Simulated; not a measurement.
# F6Mo2, a composed functional: a self-consistent calculation at fixed positions

Program: an electronic-structure code (development build), plane waves with its own PAW datasets. The cell is disordered. It was generated, and needn't be a real material.

## Input

Lengths are in Å, energies in eV and positions fractional. Keys for the starting density, mixing and convergence are left out.

```yaml
crystal:
  lattice:
    - [4.998036, 0.733551, -0.060807]
    - [-0.740692, 5.028761, -0.092877]
    - [0.531485, -1.010895, 4.72547]
  atoms:
    - { symbol: F, position: [0.957843, 0.209124, 0.324165] }
    - { symbol: F, position: [0.010483, 0.858401, 0.061317] }
    - { symbol: F, position: [0.253784, 0.468395, 0.120294] }
    - { symbol: F, position: [0.293709, 0.107205, 0.679636] }
    - { symbol: F, position: [0.546139, 0.378931, 0.614177] }
    - { symbol: F, position: [0.840661, 0.396607, 0.022571] }
    - { symbol: Mo, position: [0.499833, 0.99535, 0.13558] }
    - { symbol: Mo, position: [0.909328, 0.739572, 0.540808] }
kpoints:
  mp_grid: { grid: [4, 4, 4], shift: [0.5, 0.5, 0.5] }
magnetization:
  spin_polarized: false
scf:
  occupations: { method: fermi_dirac }
  lower_state_search: "off"
hamiltonian:
  pseudopotentials: { kind: paw }
  xc: { exchange: { pbe: 0.51, b88: 0.49 }, correlation: pbe }
basis:
  ecutwfc: 420
```

## Result

- Free energy: -14764.4255 eV per cell, -1845.5532 eV per atom (its zero depends on the PAW datasets)
- Energy extrapolated to zero smearing: -14764.2177 eV per cell
- Valence electrons: 70
- k-points at the start of the run: 32
- Spin: not polarised

Electrons near each atom are the smooth valence density's integral over a sphere (radii in Å: F 0.96, Mo 1.40). The spheres may overlap, only waves up to 11 Å⁻¹ are summed, and the values aren't ionic charges.

| Atom | Electrons |
|---|---|
| F 1 | 6.55 |
| F 2 | 6.59 |
| F 3 | 6.52 |
| F 4 | 6.53 |
| F 5 | 6.52 |
| F 6 | 6.51 |
| Mo 7 | 11.63 |
| Mo 8 | 11.66 |

Long-wave Fourier components of the smooth valence density, as the integral over the cell of the density times exp(-iG·r), in electrons:

| h k l | d, Å | Re | Im |
|---|---|---|---|
| 1 0 0 | 5.040 | 6.26 | 1.72 |
| 0 1 0 | 4.935 | 4.38 | -4.01 |
| 0 0 1 | 4.709 | 3.22 | -8.49 |
| 0 1 -1 | 3.907 | 2.39 | 2.17 |
| 1 0 1 | 3.564 | -1.24 | -8.14 |
| 1 1 0 | 3.555 | -7.07 | 5.11 |
| 1 -1 0 | 3.498 | -0.07 | -12.7 |
| 1 0 -1 | 3.330 | -2.23 | 0.82 |
| 1 -1 1 | 3.156 | 3.28 | 17.3 |
| 0 1 1 | 3.060 | 0.42 | -3.52 |
| 1 1 -1 | 3.025 | -0.25 | -2.66 |
| 1 1 1 | 2.681 | -0.48 | -1.45 |
| 1 -1 -1 | 2.555 | -25.2 | -1.28 |
| 2 0 0 | 2.520 | 10.8 | 11.8 |

This state isn't known to be the ground state.
